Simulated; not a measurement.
# TiFeO2, PBE: a self-consistent calculation at fixed positions

Program: an electronic-structure code (development build), plane waves with its own PAW datasets. The cell is a known structure type with other elements put in, at an estimated volume. It was generated, and needn't be a real material.

## Input

Lengths are in Å, energies in eV and positions fractional. Keys for the starting density, mixing and convergence are left out.

```yaml
crystal:
  lattice:
    - [0.69189494, -2.8063091, 0.0]
    - [0.69189494, -1.3178581, -2.47762606]
    - [5.34522888, 2.8063091, 0.0]
  atoms:
    - { symbol: Ti, position: [0.0, 0.0, 0.0], spin: 1, spin_axis: [1.0, 0.0, 0.0] }
    - { symbol: Fe, position: [0.0, 0.5, 0.5], spin: 4, spin_axis: [1.0, 0.0, 0.0] }
    - { symbol: O, position: [0.222, 0.889, 0.333] }
    - { symbol: O, position: [0.778, 0.111, 0.667] }
kpoints:
  mp_grid: { grid: [7, 7, 3], shift: [0.5, 0.0, 0.5] }
magnetization:
  noncollinear: true
  spin_orbit: false
  spin_spiral: { q: [0.0, 0.0, 0.0] }
scf:
  occupations: { method: gaussian, width: 0.0614 }
hamiltonian:
  pseudopotentials: { kind: paw }
  xc: pbe
basis:
  ecutwfc: 420
```

## Result

- Free energy: -8114.9324 eV per cell, -2028.7331 eV per atom (its zero depends on the PAW datasets)
- Energy extrapolated to zero smearing: -8114.9292 eV per cell
- Valence electrons: 40
- k-points at the start of the run: 44
- Spin: spinor wavefunctions

Electrons near each atom are the smooth valence density's integral over a sphere (radii in Å: Ti 1.40, Fe 1.40, O 0.95). The spheres may overlap, only waves up to 11 Å⁻¹ are summed, and the values aren't ionic charges. The spin moments are the program's own, under a smooth weight round each atom that overlaps its neighbours', so an atom can show some of a neighbour's spin and they needn't add up to the total. Each is in the spiral's frame at its atom.

| Atom | Electrons | Spin moment (x, y, z), μB |
|---|---|---|
| Ti 1 | 11.36 | -0.12, 0.00, 0.00 |
| Fe 2 | 16.91 | 0.54, 0.00, 0.00 |
| O 3 | 5.79 | 0.08, 0.00, 0.00 |
| O 4 | 5.79 | 0.08, 0.00, 0.00 |

Long-wave Fourier components of the smooth valence density, as its integral over the cell times exp(-iG·r), in electrons:

| h k l | d, Å | Re | Im |
|---|---|---|---|
| 0 0 1 | 5.802 | -9.66 | 0.00 |
| 0 0 2 | 2.901 | 14.0 | 0.00 |
| 1 0 -1 | 2.478 | 1.90 | 0.00 |
| 0 1 0 | 2.478 | 1.93 | 0.00 |
| 1 1 0 | 2.478 | 1.93 | 0.00 |
| 0 1 1 | 2.406 | 17.1 | 0.00 |
| 1 0 0 | 2.406 | 17.1 | 0.00 |
| 1 1 -1 | 2.406 | 17.1 | 0.00 |
| 1 0 -2 | 2.170 | 8.11 | 0.00 |
| 1 1 1 | 2.170 | 8.14 | 0.00 |
| 0 1 -1 | 2.170 | 8.14 | 0.00 |
| 0 1 2 | 2.032 | -9.44 | 0.00 |
| 1 0 1 | 2.032 | -9.45 | 0.00 |
| 1 1 -2 | 2.032 | -9.44 | 0.00 |

This state isn't known to be the ground state.
